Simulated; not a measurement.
# PbSnS4Li2, a composed functional: a self-consistent calculation at fixed positions

Program: an electronic-structure code (development build), plane waves with its own PAW datasets. The cell is a known structure type with other elements put in, then strained and with its atoms displaced. It was generated, and needn't be a real material.

## Input

Lengths are in Å, energies in eV and positions fractional. Keys for the starting density, mixing and convergence are left out.

```yaml
crystal:
  lattice:
    - [-3.308243, 3.35446, 3.992257]
    - [3.3259, -3.349089, 4.002582]
    - [3.337629, 3.378475, -3.987743]
  atoms:
    - { symbol: Pb, position: [0.986635, 0.002037, 0.978088] }
    - { symbol: Sn, position: [0.529055, 0.507956, 0.03403] }
    - { symbol: S, position: [0.556654, 0.483482, 0.670507] }
    - { symbol: S, position: [0.583763, 0.146522, 0.004391] }
    - { symbol: S, position: [0.833464, 0.878651, 0.409096] }
    - { symbol: S, position: [0.152394, 0.546694, 0.034858] }
    - { symbol: Li, position: [0.764386, 0.216578, 0.473936] }
    - { symbol: Li, position: [0.233473, 0.73303, 0.514329] }
kpoints:
  mp_grid: { grid: [4, 4, 4], shift: [0.5, 0.5, 0.5] }
magnetization:
  spin_polarized: false
scf:
  occupations: { method: fermi_dirac, width: 0.0579 }
  lower_state_search: "off"
hamiltonian:
  pseudopotentials: { kind: paw }
  xc: { exchange: r2scan, correlation: pbe }
basis:
  ecutwfc: 500
```

## Result

- Free energy: -21997.8489 eV per cell, -2749.7311 eV per atom (its zero depends on the PAW datasets)
- Energy extrapolated to zero smearing: -21997.8489 eV per cell
- Valence electrons: 58
- k-points at the start of the run: 32
- Spin: not polarised

Electrons near each atom are the smooth valence density's integral over a sphere (radii in Å: Pb 1.40, Sn 1.40, S 1.32, Li 1.40). The spheres may overlap, only waves up to 11 Å⁻¹ are summed, and the values aren't ionic charges.

| Atom | Electrons |
|---|---|
| Pb 1 | 11.75 |
| Sn 2 | 12.74 |
| S 3 | 5.46 |
| S 4 | 5.50 |
| S 5 | 5.61 |
| S 6 | 5.38 |
| Li 7 | 3.01 |
| Li 8 | 2.52 |

Long-wave Fourier components of the smooth valence density, as its integral over the cell times exp(-iG·r), in electrons:

| h k l | d, Å | Re | Im |
|---|---|---|---|
| 1 0 0 | 5.153 | -3.18 | 7.11 |
| 0 1 -1 | 5.146 | -4.53 | -3.19 |
| 0 1 0 | 5.130 | -2.94 | 0.79 |
| 1 0 -1 | 5.107 | -2.51 | -0.92 |
| 0 0 1 | 4.757 | 19.2 | -0.64 |
| 1 -1 0 | 4.715 | 17.1 | 0.60 |
| 1 1 -1 | 3.997 | 8.52 | -0.72 |
| 1 -1 1 | 3.366 | 12.9 | 0.54 |
| 1 -1 -1 | 3.332 | 9.14 | -1.21 |
| 1 1 0 | 3.067 | 20.1 | 6.67 |
| 1 1 -2 | 3.054 | 18.0 | 9.46 |
| 0 2 -1 | 3.053 | 18.7 | -7.90 |
| 2 0 -1 | 3.046 | 17.6 | -10.1 |
| 1 0 1 | 2.824 | -0.80 | -1.31 |

This state isn't known to be the ground state.
